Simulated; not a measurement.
# CoS4Mo2Sn3As3, PBE: a self-consistent calculation at fixed positions

Program: an electronic-structure code (development build), plane waves with its own PAW datasets. The cell is a stack of two films. It was generated, and needn't be a real material.

## Input

Lengths are in Å, energies in eV and positions fractional. Keys for the starting density, mixing and convergence are left out.

```yaml
crystal:
  lattice:
    - [3.642701, 0.054615, -0.080682]
    - [-0.725922, 5.974321, 0.026145]
    - [-0.264049, 0.016027, 11.7042]
  atoms:
    - { symbol: Co, position: [0.641505, 0.728325, 0.079764], spin: 3.0 }
    - { symbol: S, position: [0.120639, 0.411732, 0.101364], spin: 0.0 }
    - { symbol: S, position: [0.364172, 0.060321, 0.037459], spin: 0.0 }
    - { symbol: S, position: [0.764112, 0.841375, 0.259609], spin: 0.0 }
    - { symbol: S, position: [0.487544, 0.319425, 0.293013], spin: 0.0 }
    - { symbol: Mo, position: [0.861554, 0.136353, 0.191133], spin: 2.0 }
    - { symbol: Mo, position: [0.318812, 0.98815, 0.374073], spin: 2.0 }
    - { symbol: Sn, position: [0.069442, 0.86107, 0.540983], spin: 0.0 }
    - { symbol: Sn, position: [0.472517, 0.368709, 0.700373], spin: 0.0 }
    - { symbol: Sn, position: [0.108865, 0.889821, 0.891718], spin: 0.0 }
    - { symbol: As, position: [0.639135, 0.122131, 0.56097], spin: 0.0 }
    - { symbol: As, position: [0.049629, 0.627126, 0.70595], spin: 0.0 }
    - { symbol: As, position: [0.629749, 0.142384, 0.885153], spin: 0.0 }
kpoints:
  mp_grid: { grid: [5, 3, 2], shift: [0.0, 0.0, 0.0] }
magnetization:
  spin_polarized: true
scf:
  occupations: { method: fermi_dirac }
hamiltonian:
  pseudopotentials: { kind: paw }
  xc: pbe
basis:
  ecutwfc: 420
```

## Result

- Free energy: -51274.2311 eV per cell, -3944.1716 eV per atom (its zero depends on the PAW datasets)
- Energy extrapolated to zero smearing: -51274.0717 eV per cell
- Valence electrons: 156
- k-points at the start of the run: 16
- Spin: collinear
- Total spin moment of the cell: about 1.1 μB

Electrons near each atom are the smooth valence density's integral over a sphere (radii in Å: Co 1.39, S 1.32, Mo 1.40, Sn 1.40, As 1.40). The spheres may overlap, only waves up to 11 Å⁻¹ are summed, and the values aren't ionic charges. The spin moments are the program's own, from other spheres that don't overlap.

| Atom | Electrons | Spin moment, μB |
|---|---|---|
| Co 1 | 16.51 | 1.14 |
| S 2 | 5.57 | 0.02 |
| S 3 | 6.02 | 0.00 |
| S 4 | 6.19 | 0.00 |
| S 5 | 5.61 | 0.00 |
| Mo 6 | 13.73 | -0.01 |
| Mo 7 | 13.18 | -0.04 |
| Sn 8 | 12.95 | 0.00 |
| Sn 9 | 12.70 | 0.00 |
| Sn 10 | 12.89 | 0.00 |
| As 11 | 14.63 | 0.00 |
| As 12 | 14.59 | 0.00 |
| As 13 | 14.72 | 0.00 |

Long-wave Fourier components of the smooth valence density, as its integral over the cell times exp(-iG·r), in electrons:

| h k l | d, Å | Re | Im |
|---|---|---|---|
| 0 0 1 | 11.695 | 5.02 | 7.68 |
| 0 1 0 | 5.984 | 35.7 | 0.61 |
| 0 0 2 | 5.848 | -0.49 | -17.1 |
| 0 1 1 | 5.336 | -3.67 | -8.19 |
| 0 1 -1 | 5.319 | -3.97 | 17.9 |
| 0 1 2 | 4.190 | 28.7 | 33.6 |
| 0 1 -2 | 4.175 | 16.8 | -11.5 |
| 0 0 3 | 3.898 | -2.12 | 6.06 |
| 1 0 0 | 3.620 | -6.99 | 9.38 |
| 1 0 -1 | 3.502 | -11.4 | 8.23 |
| 1 0 1 | 3.416 | 3.80 | 15.6 |
| 0 1 3 | 3.272 | -2.13 | 36.7 |
| 0 1 -3 | 3.261 | -39.6 | -24.7 |
| 1 -1 0 | 3.253 | -11.7 | -20.3 |

This state isn't known to be the ground state.
